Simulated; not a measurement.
# Cr2Se2, LDA +U: a self-consistent calculation at fixed positions

Program: an electronic-structure code (development build), plane waves with its own PAW datasets. The cell is a known structure type with other elements put in, at an estimated volume. It was generated, and needn't be a real material.

## Input

Lengths are in Å, energies in eV and positions fractional. Keys for the starting density, mixing and convergence are left out.

```yaml
crystal:
  lattice:
    - [2.76381842, 2.76381842, 0.0]
    - [-2.76381842, 2.76381842, 0.0]
    - [0.0, 0.0, 5.52763684]
  atoms:
    - { symbol: Cr, position: [0.0, 0.0, 0.0], spin: 4.0 }
    - { symbol: Cr, position: [0.5, 0.5, 0.5], spin: 4.0 }
    - { symbol: Se, position: [0.0, 0.0, 0.5] }
    - { symbol: Se, position: [0.5, 0.5, 0.0] }
kpoints:
  mp_grid: { grid: [5, 5, 3], shift: [0.0, 0.0, 0.0] }
magnetization:
  spin_polarized: true
scf:
  occupations: { method: fermi_dirac }
hamiltonian:
  pseudopotentials: { kind: paw }
  xc: lda
  hubbard:
    projectors: all-electron-ortho-atomic
    sites: [{ species: Cr, l: d, u_eff: 3.03 }]
basis:
  ecutwfc: 420
```

## Result

- Free energy: -17409.8398 eV per cell, -4352.4599 eV per atom (its zero depends on the PAW datasets)
- Energy extrapolated to zero smearing: -17409.8102 eV per cell
- Valence electrons: 60
- k-points at the start of the run: 12
- Spin: collinear
- Total spin moment of the cell: about 8.0 μB

Electrons near each atom are the smooth valence density's integral over a sphere (radii in Å: Cr 1.40, Se 1.40). The spheres may overlap, only waves up to 11 Å⁻¹ are summed, and the values aren't ionic charges. The spin moments are the program's own, from other spheres that don't overlap.

| Atom | Electrons | Spin moment, μB |
|---|---|---|
| Cr 1 | 12.87 | 3.86 |
| Cr 2 | 12.87 | 3.86 |
| Se 3 | 15.02 | -0.24 |
| Se 4 | 15.02 | -0.24 |

Long-wave Fourier components of the smooth valence density, as the integral over the cell of the density times exp(-iG·r), in electrons:

| h k l | d, Å | Re | Im |
|---|---|---|---|
| 0 1 1 | 3.191 | -3.17 | 0.00 |
| 0 1 -1 | 3.191 | -3.17 | 0.00 |
| 1 0 1 | 3.191 | -3.17 | 0.00 |
| 1 0 -1 | 3.191 | -3.17 | 0.00 |
| 0 0 2 | 2.764 | 38.3 | 0.00 |
| 1 1 0 | 2.764 | 38.3 | 0.00 |
| 1 -1 0 | 2.764 | 38.3 | 0.00 |
| 0 2 0 | 1.954 | 28.3 | 0.00 |
| 1 1 2 | 1.954 | 28.3 | 0.00 |
| 1 1 -2 | 1.954 | 28.3 | 0.00 |
| 1 -1 2 | 1.954 | 28.3 | 0.00 |
| 1 -1 -2 | 1.954 | 28.3 | 0.00 |
| 2 0 0 | 1.954 | 28.3 | 0.00 |
| 0 1 3 | 1.667 | -1.98 | 0.00 |

This state isn't known to be the ground state.
